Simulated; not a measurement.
# Si2LuAg2, PBE0: a self-consistent calculation at fixed positions

Program: an electronic-structure code (development build), plane waves with its own PAW datasets. The cell is a known structure type with other elements put in, then strained and with its atoms displaced. It was generated, and needn't be a real material.

## Input

Lengths are in Å, energies in eV and positions fractional. Keys for the starting density, mixing and convergence are left out.

```yaml
crystal:
  lattice:
    - [0.006526, 4.106604, -0.013644]
    - [4.09081, 0.006526, -0.00553]
    - [2.055595, 2.073656, -5.125348]
  atoms:
    - { symbol: Si, position: [0.317295, 0.364125, 0.261673] }
    - { symbol: Si, position: [0.556785, 0.640792, 0.81136] }
    - { symbol: Lu, position: [0.970961, 0.950373, 0.026632] }
    - { symbol: Ag, position: [0.781754, 0.202268, 0.490227] }
    - { symbol: Ag, position: [0.255953, 0.820359, 0.524611] }
kpoints:
  mp_grid: { grid: [3, 3, 2], shift: [0, 0, 0] }
magnetization:
  spin_polarized: false
scf:
  occupations: { method: gaussian, width: 0.0132 }
hamiltonian:
  pseudopotentials: { kind: paw }
  xc: pbe0
basis:
  ecutwfc: 420
```

## Result

The hybrid ran on the mesh above. Its free energy and density were then corrected to a 5×5×4 mesh, by adding the change that a PBE run showed between the two meshes.

- Free energy: -31188.3292 eV per cell, -6237.6658 eV per atom (its zero depends on the PAW datasets)
- Valence electrons: 71
- k-points at the start of the run: 10
- Spin: not polarised

Electrons near each atom are the smooth valence density's integral over a sphere (radii in Å: Si 1.40, Lu 1.40, Ag 1.40). The spheres may overlap, only waves up to 11 Å⁻¹ are summed, and the values aren't ionic charges.

| Atom | Electrons |
|---|---|
| Si 1 | 4.26 |
| Si 2 | 3.73 |
| Lu 3 | 22.80 |
| Ag 4 | 18.73 |
| Ag 5 | 18.67 |

Long-wave Fourier components of the smooth valence density, as its integral over the cell times exp(-iG·r), in electrons:

| h k l | d, Å | Re | Im |
|---|---|---|---|
| 0 0 1 | 5.116 | -10.4 | -2.26 |
| 1 0 1 | 3.820 | 17.2 | -0.34 |
| 1 0 0 | 3.802 | 18.8 | 2.16 |
| 0 1 1 | 3.802 | 2.69 | 5.16 |
| 0 1 0 | 3.795 | 26.5 | 5.25 |
| 1 1 1 | 2.903 | -4.31 | 11.1 |
| 1 -1 0 | 2.894 | -3.76 | -0.32 |
| 1 0 2 | 2.632 | 13.2 | -1.79 |
| 0 1 2 | 2.623 | 28.5 | -2.60 |
| 0 1 -1 | 2.616 | 8.91 | 7.59 |
| 1 0 -1 | 2.615 | 11.1 | 6.13 |
| 0 0 2 | 2.558 | 35.0 | -6.53 |
| 1 1 2 | 2.532 | 33.9 | -2.98 |
| 1 -1 1 | 2.522 | 35.0 | -6.39 |

This state isn't known to be the ground state.
